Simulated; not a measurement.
# Er2Ni2Si6, PBE +U: a self-consistent calculation at fixed positions

Program: an electronic-structure code (development build), plane waves with its own PAW datasets. The cell matches entry 2207684 of the Crystallography Open Database, at 1.027 times its volume per atom.

## Input

Lengths are in Å, energies in eV and positions fractional. Keys for the starting density, mixing and convergence are left out.

```yaml
crystal:
  lattice:
    - [1.97526232, 10.56850099, 0.0]
    - [1.97526232, -10.56850099, 0.0]
    - [0.0, 0.0, -3.9667699]
  atoms:
    - { symbol: Er, position: [0.33122, 0.66878, 0.5], spin: 3.0 }
    - { symbol: Er, position: [0.66878, 0.33122, 0.5], spin: -3.0 }
    - { symbol: Ni, position: [0.11061, 0.88939, 0.0], spin: 2.0 }
    - { symbol: Ni, position: [0.88939, 0.11061, 0.0], spin: -2.0 }
    - { symbol: Si, position: [0.05585, 0.94415, 0.5] }
    - { symbol: Si, position: [0.94415, 0.05585, 0.5] }
    - { symbol: Si, position: [0.21787, 0.78213, 0.0] }
    - { symbol: Si, position: [0.78213, 0.21787, 0.0] }
    - { symbol: Si, position: [0.44397, 0.55603, 0.0] }
    - { symbol: Si, position: [0.55603, 0.44397, 0.0] }
kpoints:
  mp_grid: { grid: [5, 5, 5], shift: [0.5, 0.5, 0.5] }
magnetization:
  spin_polarized: true
scf:
  occupations: { method: fermi_dirac }
hamiltonian:
  pseudopotentials: { kind: paw }
  xc: pbe
  hubbard:
    projectors: all-electron-ortho-atomic
    sites:
      - { species: Er, l: f, u: 6.32, j: 0.87 }
      - { species: Ni, l: d, u: 6.04, j: 0.47 }
basis:
  ecutwfc: 420
```

## Result

- Free energy: -39671.3043 eV per cell, -3967.1304 eV per atom (its zero depends on the PAW datasets)
- Energy extrapolated to zero smearing: -39671.2601 eV per cell
- Valence electrons: 104
- k-points at the start of the run: 63 (the crystal's symmetry wasn't imposed)
- Spin: collinear
- Total spin moment of the cell: about 0.0 μB

Electrons near each atom are the smooth valence density's integral over a sphere (radii in Å: Er 1.40, Ni 1.38, Si 1.40). The spheres may overlap, only waves up to 11 Å⁻¹ are summed, and the values aren't ionic charges. The spin moments are the program's own, from other spheres that don't overlap.

| Atom | Electrons | Spin moment, μB |
|---|---|---|
| Er 1 | 19.85 | 3.03 |
| Er 2 | 19.85 | -3.03 |
| Ni 3 | 18.36 | 0.00 |
| Ni 4 | 18.36 | 0.00 |
| Si 5 | 3.47 | 0.00 |
| Si 6 | 3.47 | 0.00 |
| Si 7 | 3.59 | 0.00 |
| Si 8 | 3.59 | 0.00 |
| Si 9 | 3.47 | 0.00 |
| Si 10 | 3.47 | 0.00 |

Long-wave Fourier components of the smooth valence density, as its integral over the cell times exp(-iG·r), in electrons:

| h k l | d, Å | Re | Im |
|---|---|---|---|
| 1 -1 0 | 10.569 | -11.3 | 0.00 |
| 2 -2 0 | 5.284 | -42.1 | 0.00 |
| 0 0 1 | 3.967 | 0.96 | 0.00 |
| 0 1 0 | 3.883 | 7.93 | 0.00 |
| 1 0 0 | 3.883 | 7.93 | 0.00 |
| 1 -1 1 | 3.714 | 19.2 | 0.00 |
| 1 -1 -1 | 3.714 | 19.2 | 0.00 |
| 3 -3 0 | 3.523 | 12.0 | 0.00 |
| 1 -2 0 | 3.446 | 15.1 | 0.00 |
| 2 -1 0 | 3.446 | 15.1 | 0.00 |
| 2 -2 1 | 3.172 | -11.2 | 0.00 |
| 2 -2 -1 | 3.172 | -11.2 | 0.00 |
| 2 -3 0 | 2.886 | -39.3 | 0.00 |
| 3 -2 0 | 2.886 | -39.3 | 0.00 |

This state isn't known to be the ground state. An open f shell has many self-consistent states, and a run often ends in a higher one.
